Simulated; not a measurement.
# SrGa4, r2SCAN: a self-consistent calculation at fixed positions

Program: an electronic-structure code (development build), plane waves with its own PAW datasets. The cell is strained, with displaced atoms. It was generated, and needn't be a real material.

## Input

Lengths are in Å, energies in eV and positions fractional. Keys for the starting density, mixing and convergence are left out.

```yaml
crystal:
  lattice:
    - [0.019825, 4.44348, -0.016129]
    - [4.502436, 0.019825, 0.01201]
    - [2.246642, 2.25111, -5.393653]
  atoms:
    - { symbol: Sr, position: [0.060546, 0.990631, 0.992342] }
    - { symbol: Ga, position: [0.750471, 0.290588, 0.513032] }
    - { symbol: Ga, position: [0.299671, 0.77945, 0.4734] }
    - { symbol: Ga, position: [0.375948, 0.431534, 0.2364] }
    - { symbol: Ga, position: [0.632642, 0.611687, 0.769589] }
kpoints:
  mp_grid: { grid: [5, 4, 4], shift: [0.0, 0.5, 0.5] }
magnetization:
  spin_polarized: false
scf:
  occupations: { method: fermi_dirac }
  lower_state_search: "off"
hamiltonian:
  pseudopotentials: { kind: paw }
  xc: r2scan
basis:
  ecutwfc: 500
```

## Result

- Free energy: -18718.2275 eV per cell, -3743.6455 eV per atom (its zero depends on the PAW datasets)
- Energy extrapolated to zero smearing: -18718.2056 eV per cell
- Valence electrons: 62
- k-points at the start of the run: 40
- Spin: not polarised

Electrons near each atom are the smooth valence density's integral over a sphere (radii in Å: Sr 1.40, Ga 1.40). The spheres may overlap, only waves up to 11 Å⁻¹ are summed, and the values aren't ionic charges.

| Atom | Electrons |
|---|---|
| Sr 1 | 8.01 |
| Ga 2 | 12.02 |
| Ga 3 | 12.01 |
| Ga 4 | 12.17 |
| Ga 5 | 12.11 |

Long-wave Fourier components of the smooth valence density, as the integral over the cell of the density times exp(-iG·r), in electrons:

| h k l | d, Å | Re | Im |
|---|---|---|---|
| 0 0 1 | 5.391 | -12.8 | -0.64 |
| 0 1 0 | 4.163 | -12.2 | 2.97 |
| 0 1 1 | 4.147 | -3.46 | 2.13 |
| 1 0 1 | 4.119 | -10.2 | -1.37 |
| 1 0 0 | 4.098 | -12.0 | -1.43 |
| 1 1 1 | 3.177 | 5.30 | 1.50 |
| 1 -1 0 | 3.148 | 4.00 | -1.24 |
| 0 1 -1 | 2.816 | 10.5 | -0.47 |
| 1 0 2 | 2.804 | 14.9 | -1.89 |
| 0 1 2 | 2.802 | 11.7 | -0.84 |
| 1 0 -1 | 2.785 | 19.8 | -2.78 |
| 1 1 2 | 2.739 | 20.5 | -5.89 |
| 1 1 0 | 2.735 | 23.2 | -8.14 |
| 1 -1 1 | 2.729 | 26.7 | 0.80 |

This state isn't known to be the ground state.
